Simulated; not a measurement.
# NS2Cl6Sb, HSE06: a self-consistent calculation at fixed positions

Program: an electronic-structure code (development build), plane waves with its own PAW datasets. The cell is strained, with displaced atoms. It was generated, and needn't be a real material.

## Input

Lengths are in Å, energies in eV and positions fractional. Keys for the starting density, mixing and convergence are left out.

```yaml
crystal:
  lattice:
    - [0.028759, -0.026075, 6.760027]
    - [4.518058, -3.970414, 3.413635]
    - [4.429518, 3.900718, -3.375808]
  atoms:
    - { symbol: "N", position: [0.993654, 0.476157, 0.489652] }
    - { symbol: S, position: [0.165672, 0.303251, 0.657482] }
    - { symbol: S, position: [0.814622, 0.667379, 0.305613] }
    - { symbol: Cl, position: [0.26883, 0.726455, 0.26434] }
    - { symbol: Cl, position: [0.714927, 0.31012, 0.691533] }
    - { symbol: Sb, position: [0.996461, 0.988499, 0.030691] }
    - { symbol: Cl, position: [0.252845, 0.167897, 0.183218] }
    - { symbol: Cl, position: [0.214397, 0.849806, 0.817384] }
    - { symbol: Cl, position: [0.774825, 0.167865, 0.188846] }
    - { symbol: Cl, position: [0.762716, 0.805203, 0.824264] }
kpoints:
  mp_grid: { grid: [2, 2, 2], shift: [0, 0, 0] }
magnetization:
  spin_polarized: false
scf:
  occupations: { method: fermi_dirac }
hamiltonian:
  pseudopotentials: { kind: paw }
  xc: hse06
basis:
  ecutwfc: 420
```

## Result

The hybrid ran on the mesh above. Its free energy and density were then corrected to a 4×3×3 mesh, by adding the change that a PBE run showed between the two meshes.

- Free energy: -15157.0575 eV per cell, -1515.7057 eV per atom (its zero depends on the PAW datasets)
- Valence electrons: 74
- k-points at the start of the run: 8
- Spin: not polarised

Electrons near each atom are the smooth valence density's integral over a sphere (radii in Å: N 1.02, S 1.32, Cl 1.28, Sb 1.40). The spheres may overlap, only waves up to 11 Å⁻¹ are summed, and the values aren't ionic charges.

| Atom | Electrons |
|---|---|
| N 1 | 5.78 |
| S 2 | 6.43 |
| S 3 | 5.97 |
| Cl 4 | 6.63 |
| Cl 5 | 6.20 |
| Sb 6 | 14.06 |
| Cl 7 | 6.28 |
| Cl 8 | 6.29 |
| Cl 9 | 6.46 |
| Cl 10 | 6.29 |

Long-wave Fourier components of the smooth valence density, as its integral over the cell times exp(-iG·r), in electrons:

| h k l | d, Å | Re | Im |
|---|---|---|---|
| 0 1 0 | 5.944 | 12.5 | 0.33 |
| 0 0 1 | 5.854 | 10.7 | -3.60 |
| 1 1 0 | 5.415 | 10.7 | -2.40 |
| 1 0 -1 | 5.372 | 11.0 | 1.36 |
| 1 1 -1 | 5.140 | 16.3 | 4.36 |
| 1 0 0 | 5.102 | 20.6 | 0.68 |
| 0 1 1 | 4.473 | 20.6 | 1.44 |
| 0 1 -1 | 3.922 | 19.9 | 6.01 |
| 1 2 0 | 3.402 | 12.4 | 2.56 |
| 2 1 -1 | 3.380 | 10.1 | 2.57 |
| 1 -1 -1 | 3.370 | 12.3 | -1.09 |
| 1 1 1 | 3.357 | 13.8 | 0.40 |
| 1 0 -2 | 3.347 | 11.8 | 3.01 |
| 1 2 -1 | 3.200 | 2.29 | 3.59 |

This state isn't known to be the ground state.
